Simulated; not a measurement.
# Ca2Pb6, PBE: a self-consistent calculation at fixed positions

Program: an electronic-structure code (development build), plane waves with its own PAW datasets. The cell is strained, with displaced atoms. It was generated, and needn't be a real material.

## Input

Lengths are in Å, energies in eV and positions fractional. Keys for the starting density, mixing and convergence are left out.

```yaml
crystal:
  lattice:
    - [9.751979, 0.175329, -0.218884]
    - [0.087664, 4.890584, -0.007974]
    - [-0.109442, -0.007974, 4.70304]
  atoms:
    - { symbol: Ca, position: [0.02493, 0.014444, 0.985161] }
    - { symbol: Ca, position: [0.502413, 0.004657, 0.997775] }
    - { symbol: Pb, position: [0.970653, 0.543964, 0.478102] }
    - { symbol: Pb, position: [0.50695, 0.504105, 0.552607] }
    - { symbol: Pb, position: [0.24484, 0.082489, 0.524755] }
    - { symbol: Pb, position: [0.728205, 0.06251, 0.45451] }
    - { symbol: Pb, position: [0.250636, 0.499171, 0.017748] }
    - { symbol: Pb, position: [0.719799, 0.521911, 0.000809] }
kpoints:
  mp_grid: { grid: [2, 4, 4], shift: [0.0, 0.5, 0.0] }
magnetization:
  spin_polarized: false
scf:
  occupations: { method: fermi_dirac, width: 0.0117 }
  lower_state_search: "off"
hamiltonian:
  pseudopotentials: { kind: paw }
  xc: pbe
basis:
  ecutwfc: 420
```

## Result

- Free energy: -75073.4623 eV per cell, -9384.1828 eV per atom (its zero depends on the PAW datasets)
- Energy extrapolated to zero smearing: -75073.4610 eV per cell
- Valence electrons: 104
- k-points at the start of the run: 16
- Spin: not polarised

Electrons near each atom are the smooth valence density's integral over a sphere (radii in Å: Ca 1.40, Pb 1.40). The spheres may overlap, only waves up to 11 Å⁻¹ are summed, and the values aren't ionic charges.

| Atom | Electrons |
|---|---|
| Ca 1 | 8.45 |
| Ca 2 | 8.53 |
| Pb 3 | 12.03 |
| Pb 4 | 12.13 |
| Pb 5 | 12.09 |
| Pb 6 | 12.10 |
| Pb 7 | 12.08 |
| Pb 8 | 12.12 |

Long-wave Fourier components of the smooth valence density, as its integral over the cell times exp(-iG·r), in electrons:

| h k l | d, Å | Re | Im |
|---|---|---|---|
| 1 0 0 | 9.740 | -4.20 | 1.28 |
| 0 1 0 | 4.888 | -8.01 | -5.72 |
| 2 0 0 | 4.870 | -6.19 | -7.15 |
| 0 0 1 | 4.699 | -4.96 | 0.21 |
| 1 1 0 | 4.433 | -1.90 | -0.36 |
| 1 0 -1 | 4.310 | -4.89 | 0.61 |
| 1 -1 0 | 4.308 | 4.47 | -4.55 |
| 1 0 1 | 4.159 | 2.09 | -6.42 |
| 2 1 0 | 3.513 | -4.57 | 4.16 |
| 2 0 -1 | 3.461 | -4.30 | -9.16 |
| 0 1 -1 | 3.391 | -3.34 | 6.16 |
| 2 -1 0 | 3.390 | -1.00 | -11.7 |
| 0 1 1 | 3.384 | -3.26 | 4.07 |
| 2 0 1 | 3.307 | -3.59 | -0.51 |

This state isn't known to be the ground state.
